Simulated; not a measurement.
# F12Nb2K2, r2SCAN: a self-consistent calculation at fixed positions

Program: an electronic-structure code (development build), plane waves with its own PAW datasets. The cell is a crystal's, with a point defect. It was generated, and needn't be a real material.

## Input

Lengths are in Å, energies in eV and positions fractional. Keys for the starting density, mixing and convergence are left out.

```yaml
crystal:
  lattice:
    - [5.145968, -0.015169, 0.029511]
    - [-0.015169, 5.174857, -0.000118]
    - [0.057256, -0.00023, 9.954589]
  atoms:
    - { symbol: F, position: [0.285425, 0.138952, 0.100483] }
    - { symbol: F, position: [0.124338, 0.728022, 0.884885] }
    - { symbol: F, position: [0.72772, 0.87051, 0.101303] }
    - { symbol: F, position: [0.846673, 0.275909, 0.89586] }
    - { symbol: F, position: [0.727054, 0.121943, 0.592329] }
    - { symbol: F, position: [0.851881, 0.712431, 0.392312] }
    - { symbol: F, position: [0.299567, 0.861383, 0.620433] }
    - { symbol: F, position: [0.123039, 0.256792, 0.390804] }
    - { symbol: F, position: [0.26411, 0.731655, 0.268389] }
    - { symbol: Nb, position: [0.675388, 0.747625, 0.746521] }
    - { symbol: F, position: [0.708865, 0.313158, 0.238463] }
    - { symbol: F, position: [0.323191, 0.260474, 0.76785] }
    - { symbol: K, position: [0.468544, 0.490444, 0.997916] }
    - { symbol: K, position: [0.49342, 0.506201, 0.491699] }
    - { symbol: Nb, position: [0.007722, 0.981185, 0.267668] }
    - { symbol: F, position: [0.000683, 0.989633, 0.740238] }
kpoints:
  mp_grid: { grid: [4, 4, 2], shift: [0.5, 0.5, 0.5] }
magnetization:
  spin_polarized: false
scf:
  occupations: { method: gaussian, width: 0.0303 }
  lower_state_search: "off"
hamiltonian:
  pseudopotentials: { kind: paw }
  xc: r2scan
basis:
  ecutwfc: 500
```

## Result

- Free energy: -21925.0777 eV per cell, -1370.3174 eV per atom (its zero depends on the PAW datasets)
- Energy extrapolated to zero smearing: -21925.0745 eV per cell
- Valence electrons: 128
- k-points at the start of the run: 16
- Spin: not polarised

Electrons near each atom are the smooth valence density's integral over a sphere (radii in Å: F 0.96, Nb 1.40, K 1.40). The spheres may overlap, only waves up to 11 Å⁻¹ are summed, and the values aren't ionic charges.

| Atom | Electrons |
|---|---|
| F 1 | 6.63 |
| F 2 | 6.56 |
| F 3 | 6.61 |
| F 4 | 6.53 |
| F 5 | 6.60 |
| F 6 | 6.70 |
| F 7 | 6.60 |
| F 8 | 6.69 |
| F 9 | 6.74 |
| Nb 10 | 10.43 |
| F 11 | 6.64 |
| F 12 | 6.54 |
| K 13 | 7.94 |
| K 14 | 7.92 |
| Nb 15 | 11.10 |
| F 16 | 6.53 |

Long-wave Fourier components of the smooth valence density, as its integral over the cell times exp(-iG·r), in electrons:

| h k l | d, Å | Re | Im |
|---|---|---|---|
| 0 0 1 | 9.954 | -1.04 | 0.19 |
| 0 1 0 | 5.175 | 11.9 | 4.57 |
| 1 0 0 | 5.146 | 4.15 | 2.13 |
| 0 0 2 | 4.977 | -17.9 | 4.16 |
| 1 0 1 | 4.593 | -2.98 | -8.73 |
| 0 1 1 | 4.591 | -4.80 | -2.55 |
| 0 1 -1 | 4.591 | 1.41 | -3.77 |
| 1 0 -1 | 4.550 | 0.35 | 6.23 |
| 1 -1 0 | 3.660 | 21.7 | -1.63 |
| 1 1 0 | 3.638 | 19.5 | 0.74 |
| 1 0 2 | 3.598 | -12.2 | 20.1 |
| 0 1 2 | 3.587 | -17.7 | -24.1 |
| 0 1 -2 | 3.587 | -17.5 | 13.0 |
| 1 0 -2 | 3.557 | -17.1 | -19.3 |

This state isn't known to be the ground state.
